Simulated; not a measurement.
# B6Cr2Th, a composed functional: a self-consistent calculation at fixed positions

Program: an electronic-structure code (development build), plane waves with its own PAW datasets. The cell is strained, with displaced atoms. It was generated, and needn't be a real material.

## Input

Lengths are in Å, energies in eV and positions fractional. Keys for the starting density, mixing and convergence are left out.

```yaml
crystal:
  lattice:
    - [-1.593929, 3.328939, 4.239785]
    - [3.198159, 0.00852, -0.002824]
    - [1.611711, 3.332405, -4.235803]
  atoms:
    - { symbol: B, position: [0.534939, 0.306369, 0.931857] }
    - { symbol: B, position: [0.069011, 0.309384, 0.456816] }
    - { symbol: B, position: [0.456824, 0.694705, 0.072212] }
    - { symbol: B, position: [0.935092, 0.709387, 0.542493] }
    - { symbol: Cr, position: [0.342494, 0.844268, 0.659111] }
    - { symbol: Cr, position: [0.657388, 0.158222, 0.34] }
    - { symbol: Th, position: [0.999799, 0.998561, 0.002281] }
    - { symbol: B, position: [0.655991, 0.507453, 0.643484] }
    - { symbol: B, position: [0.36628, 0.524331, 0.363724] }
kpoints:
  mp_grid: { grid: [4, 6, 4], shift: [0.5, 0.5, 0.0] }
magnetization:
  spin_polarized: false
scf:
  occupations: { method: fermi_dirac }
  lower_state_search: "off"
hamiltonian:
  pseudopotentials: { kind: paw }
  xc: { exchange: b88, correlation: pbe }
basis:
  ecutwfc: 420
```

## Result

- Free energy: -20996.5004 eV per cell, -2332.9445 eV per atom (its zero depends on the PAW datasets)
- Energy extrapolated to zero smearing: -20996.4386 eV per cell
- Valence electrons: 58
- k-points at the start of the run: 48
- Spin: not polarised

Electrons near each atom are the smooth valence density's integral over a sphere (radii in Å: B 1.15, Cr 1.40, Th 1.40). The spheres may overlap, only waves up to 11 Å⁻¹ are summed, and the values aren't ionic charges.

| Atom | Electrons |
|---|---|
| B 1 | 3.18 |
| B 2 | 3.20 |
| B 3 | 3.23 |
| B 4 | 3.26 |
| Cr 5 | 14.06 |
| Cr 6 | 14.10 |
| Th 7 | 8.71 |
| B 8 | 3.25 |
| B 9 | 3.27 |

Long-wave Fourier components of the smooth valence density, as the integral over the cell of the density times exp(-iG·r), in electrons:

| h k l | d, Å | Re | Im |
|---|---|---|---|
| 1 0 0 | 5.240 | -8.33 | 0.03 |
| 0 0 1 | 5.234 | -8.21 | -0.15 |
| 1 0 -1 | 4.236 | -4.87 | -0.15 |
| 1 0 1 | 3.331 | 17.7 | 0.07 |
| 1 -1 -1 | 2.994 | 9.07 | -0.16 |
| 0 1 0 | 2.990 | 9.50 | 0.31 |
| 0 1 1 | 2.889 | -12.8 | -0.17 |
| 1 -1 0 | 2.877 | -12.9 | -0.11 |
| 2 0 0 | 2.620 | -1.16 | 0.15 |
| 0 0 2 | 2.617 | -1.57 | -0.14 |
| 2 0 -1 | 2.601 | 18.4 | 0.29 |
| 1 0 -2 | 2.599 | 18.2 | -0.03 |
| 1 -1 -2 | 2.388 | 9.90 | 0.13 |
| 1 1 0 | 2.386 | 9.27 | -0.11 |

This state isn't known to be the ground state. Spin polarisation was switched off, and a magnetic state may lie much lower.
